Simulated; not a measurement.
# Mn2Sn2Ir2, PBE: a self-consistent calculation at fixed positions

Program: an electronic-structure code (development build), plane waves with its own PAW datasets. The cell is strained, with displaced atoms. It was generated, and needn't be a real material.

## Input

Lengths are in Å, energies in eV and positions fractional. Keys for the starting density, mixing and convergence are left out.

```yaml
crystal:
  lattice:
    - [-3.199776, 6.164304, 3.00147]
    - [3.162966, -0.071882, 3.108424]
    - [3.11147, 3.048192, -0.020386]
  atoms:
    - { symbol: Mn, position: [0.00313, 0.013562, 0.991918] }
    - { symbol: Mn, position: [0.488969, 0.464359, 0.988508] }
    - { symbol: Sn, position: [0.14363, 0.354283, 0.241315] }
    - { symbol: Sn, position: [0.640283, 0.875469, 0.200521] }
    - { symbol: Ir, position: [0.236879, 0.775383, 0.492002] }
    - { symbol: Ir, position: [0.741104, 0.231726, 0.520791] }
kpoints:
  mp_grid: { grid: [3, 5, 5], shift: [0.5, 0.0, 0.0] }
magnetization:
  spin_polarized: false
scf:
  occupations: { method: fermi_dirac }
  lower_state_search: "off"
hamiltonian:
  pseudopotentials: { kind: paw }
  xc: pbe
basis:
  ecutwfc: 420
```

## Result

- Free energy: -43711.1190 eV per cell, -7285.1865 eV per atom (its zero depends on the PAW datasets)
- Energy extrapolated to zero smearing: -43710.8479 eV per cell
- Valence electrons: 92
- k-points at the start of the run: 38
- Spin: not polarised

Electrons near each atom are the smooth valence density's integral over a sphere (radii in Å: Mn 1.40, Sn 1.40, Ir 1.40). The spheres may overlap, only waves up to 11 Å⁻¹ are summed, and the values aren't ionic charges.

| Atom | Electrons |
|---|---|
| Mn 1 | 14.23 |
| Mn 2 | 14.26 |
| Sn 3 | 12.67 |
| Sn 4 | 12.59 |
| Ir 5 | 15.87 |
| Ir 6 | 15.86 |

Long-wave Fourier components of the smooth valence density, as the integral over the cell of the density times exp(-iG·r), in electrons:

| h k l | d, Å | Re | Im |
|---|---|---|---|
| 1 0 0 | 7.144 | 0.24 | -1.37 |
| 0 1 0 | 3.776 | 4.54 | -4.56 |
| 0 1 1 | 3.760 | -0.02 | -2.74 |
| 1 0 1 | 3.723 | -4.42 | 0.37 |
| 1 -1 0 | 3.656 | 2.98 | 15.4 |
| 0 0 1 | 3.576 | 3.14 | -15.7 |
| 2 0 0 | 3.572 | -4.13 | -20.2 |
| 1 1 1 | 3.544 | -3.56 | 21.5 |
| 1 -1 -1 | 3.146 | 25.7 | 6.45 |
| 1 1 0 | 3.091 | 24.1 | 3.64 |
| 2 0 1 | 3.082 | 24.4 | 4.84 |
| 2 -1 0 | 2.903 | -2.39 | -0.38 |
| 1 0 -1 | 2.847 | 0.61 | 1.07 |
| 2 1 1 | 2.799 | 2.18 | -5.79 |

This state isn't known to be the ground state. Spin polarisation was switched off, and a magnetic state may lie much lower.
